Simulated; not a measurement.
# Ga4Cl7OH4, r2SCAN: a self-consistent calculation at fixed positions

Program: an electronic-structure code (development build), plane waves with its own PAW datasets. The cell is a crystal's, with a point defect. It was generated, and needn't be a real material.

## Input

Lengths are in Å, energies in eV and positions fractional. Keys for the starting density, mixing and convergence are left out.

```yaml
crystal:
  lattice:
    - [6.033273, 0.036655, -0.03343]
    - [2.981379, -5.953518, 0.022918]
    - [0.644057, 0.069222, -9.861932]
  atoms:
    - { symbol: Ga, position: [0.324834, 0.736562, 0.42177] }
    - { symbol: Ga, position: [0.933025, 0.735072, 0.073352] }
    - { symbol: Ga, position: [0.664084, 0.27241, 0.582129] }
    - { symbol: Ga, position: [0.06821, 0.26137, 0.927059] }
    - { symbol: Cl, position: [0.962313, 0.776187, 0.416915] }
    - { symbol: Cl, position: [0.257159, 0.781829, 0.081792] }
    - { symbol: Cl, position: [0.038266, 0.216382, 0.581601] }
    - { symbol: O, position: [0.743546, 0.227246, 0.923446] }
    - { symbol: Cl, position: [0.436668, 0.633925, 0.641723] }
    - { symbol: Cl, position: [0.922441, 0.638735, 0.855286] }
    - { symbol: Cl, position: [0.561599, 0.365125, 0.351581] }
    - { symbol: Cl, position: [0.068897, 0.357571, 0.143015] }
    - { symbol: H, position: [0.422729, 0.888049, 0.365052] }
    - { symbol: H, position: [0.705687, 0.875182, 0.131257] }
    - { symbol: H, position: [0.586992, 0.113316, 0.632878] }
    - { symbol: H, position: [0.291952, 0.114644, 0.870789] }
kpoints:
  mp_grid: { grid: [4, 3, 2], shift: [0.5, 0.5, 0.5] }
magnetization:
  spin_polarized: false
scf:
  occupations: { method: fermi_dirac, width: 0.0111 }
  lower_state_search: "off"
hamiltonian:
  pseudopotentials: { kind: paw }
  xc: r2scan
basis:
  ecutwfc: 500
```

## Result

- Free energy: -23385.3607 eV per cell, -1461.5850 eV per atom (its zero depends on the PAW datasets)
- Energy extrapolated to zero smearing: -23385.3527 eV per cell
- Valence electrons: 111
- k-points at the start of the run: 12
- Spin: not polarised

Electrons near each atom are the smooth valence density's integral over a sphere (radii in Å: Ga 1.40, Cl 1.28, O 0.95, H 0.66). The spheres may overlap, only waves up to 11 Å⁻¹ are summed, and the values aren't ionic charges.

| Atom | Electrons |
|---|---|
| Ga 1 | 12.49 |
| Ga 2 | 12.55 |
| Ga 3 | 12.52 |
| Ga 4 | 12.38 |
| Cl 5 | 6.31 |
| Cl 6 | 6.28 |
| Cl 7 | 6.29 |
| O 8 | 5.32 |
| Cl 9 | 6.29 |
| Cl 10 | 6.25 |
| Cl 11 | 6.25 |
| Cl 12 | 6.27 |
| H 13 | 0.71 |
| H 14 | 0.78 |
| H 15 | 0.75 |
| H 16 | 0.79 |

Long-wave Fourier components of the smooth valence density, as its integral over the cell times exp(-iG·r), in electrons:

| h k l | d, Å | Re | Im |
|---|---|---|---|
| 0 0 1 | 9.858 | 0.13 | -0.49 |
| 0 1 0 | 5.971 | -12.8 | 0.20 |
| 1 0 0 | 5.398 | 17.7 | -0.34 |
| 1 1 0 | 5.351 | 17.9 | -0.60 |
| 0 1 -1 | 5.137 | -18.9 | -0.22 |
| 0 1 1 | 5.078 | 20.0 | -0.78 |
| 0 0 2 | 4.929 | 30.9 | -0.57 |
| 1 0 1 | 4.879 | 21.0 | 0.27 |
| 1 1 1 | 4.819 | -21.5 | -0.57 |
| 1 0 -1 | 4.602 | 38.3 | 1.12 |
| 1 1 -1 | 4.594 | -37.3 | -0.69 |
| 0 1 -2 | 3.826 | 3.12 | -0.33 |
| 0 1 2 | 3.777 | 1.15 | 0.36 |
| 1 0 2 | 3.772 | 17.3 | 0.13 |

This state isn't known to be the ground state.
